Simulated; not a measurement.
# O6La2V, PBE +U: a self-consistent calculation at fixed positions

Program: an electronic-structure code (development build), plane waves with its own PAW datasets. The cell is a known structure type with other elements put in, at an estimated volume. It was generated, and needn't be a real material.

## Input

Lengths are in Å, energies in eV and positions fractional. Keys for the starting density, mixing and convergence are left out.

```yaml
crystal:
  lattice:
    - [0.0, 4.098803, 0.0]
    - [4.098803, 0.0, 0.0]
    - [2.049401, 2.049401, -8.014166]
  atoms:
    - { symbol: O, position: [0.31, 0.31, 0.88] }
    - { symbol: O, position: [0.69, 0.19, 0.12] }
    - { symbol: O, position: [0.81, 0.81, 0.88] }
    - { symbol: O, position: [0.19, 0.69, 0.12] }
    - { symbol: O, position: [0.75, 0.25, 0.5] }
    - { symbol: O, position: [0.25, 0.75, 0.5] }
    - { symbol: La, position: [0.174, 0.174, 0.652] }
    - { symbol: La, position: [0.826, 0.826, 0.348] }
    - { symbol: V, position: [0.5, 0.5, 0.0], spin: 2.0 }
kpoints:
  mp_grid: { grid: [5, 5, 3], shift: [0.0, 0.0, 0.0] }
magnetization:
  spin_polarized: true
scf:
  occupations: { method: cold, width: 0.0957 }
hamiltonian:
  pseudopotentials: { kind: paw }
  xc: pbe
  hubbard:
    projectors: all-electron-ortho-atomic
    sites: [{ species: V, l: d, u_eff: 4.88 }]
    double_counting: amf
basis:
  ecutwfc: 420
```

## Result

- Free energy: -18826.7702 eV per cell, -2091.8634 eV per atom (its zero depends on the PAW datasets)
- Energy extrapolated to zero smearing: -18826.7722 eV per cell
- Valence electrons: 71
- k-points at the start of the run: 24
- Spin: collinear
- Total spin moment of the cell: about -1.0 μB

Electrons near each atom are the smooth valence density's integral over a sphere (radii in Å: O 0.95, La 1.40, V 1.40). The spheres may overlap, only waves up to 11 Å⁻¹ are summed, and the values aren't ionic charges. The spin moments are the program's own, from other spheres that don't overlap.

| Atom | Electrons | Spin moment, μB |
|---|---|---|
| O 1 | 5.65 | -0.18 |
| O 2 | 5.65 | -0.18 |
| O 3 | 5.65 | -0.18 |
| O 4 | 5.65 | -0.18 |
| O 5 | 5.69 | -0.12 |
| O 6 | 5.69 | -0.12 |
| La 7 | 8.36 | -0.01 |
| La 8 | 8.36 | -0.01 |
| V 9 | 14.42 | 0.07 |

Eigenvalues of the Hubbard occupation matrices (spin up; spin down):

- V 9 3d: 0.32 0.32 0.36 0.36 0.36; 0.27 0.28 0.35 0.35 0.35

Long-wave Fourier components of the smooth valence density, as its integral over the cell times exp(-iG·r), in electrons:

| h k l | d, Å | Re | Im |
|---|---|---|---|
| 0 0 1 | 8.014 | 6.49 | 0.00 |
| 0 0 2 | 4.007 | 17.6 | 0.00 |
| 0 1 1 | 3.971 | -4.13 | 0.00 |
| 1 0 1 | 3.971 | -4.13 | 0.00 |
| 0 1 0 | 3.971 | -4.13 | 0.00 |
| 1 0 0 | 3.971 | -4.13 | 0.00 |
| 0 1 2 | 3.252 | -17.8 | 0.00 |
| 1 0 2 | 3.252 | -17.8 | 0.00 |
| 0 1 -1 | 3.252 | -17.8 | 0.00 |
| 1 0 -1 | 3.252 | -17.8 | 0.00 |
| 1 1 1 | 2.898 | 6.73 | 0.00 |
| 1 -1 0 | 2.898 | 6.73 | 0.00 |
| 1 1 0 | 2.725 | 12.2 | 11.6 |
| 1 1 2 | 2.725 | 12.2 | -11.6 |

This state isn't known to be the ground state.
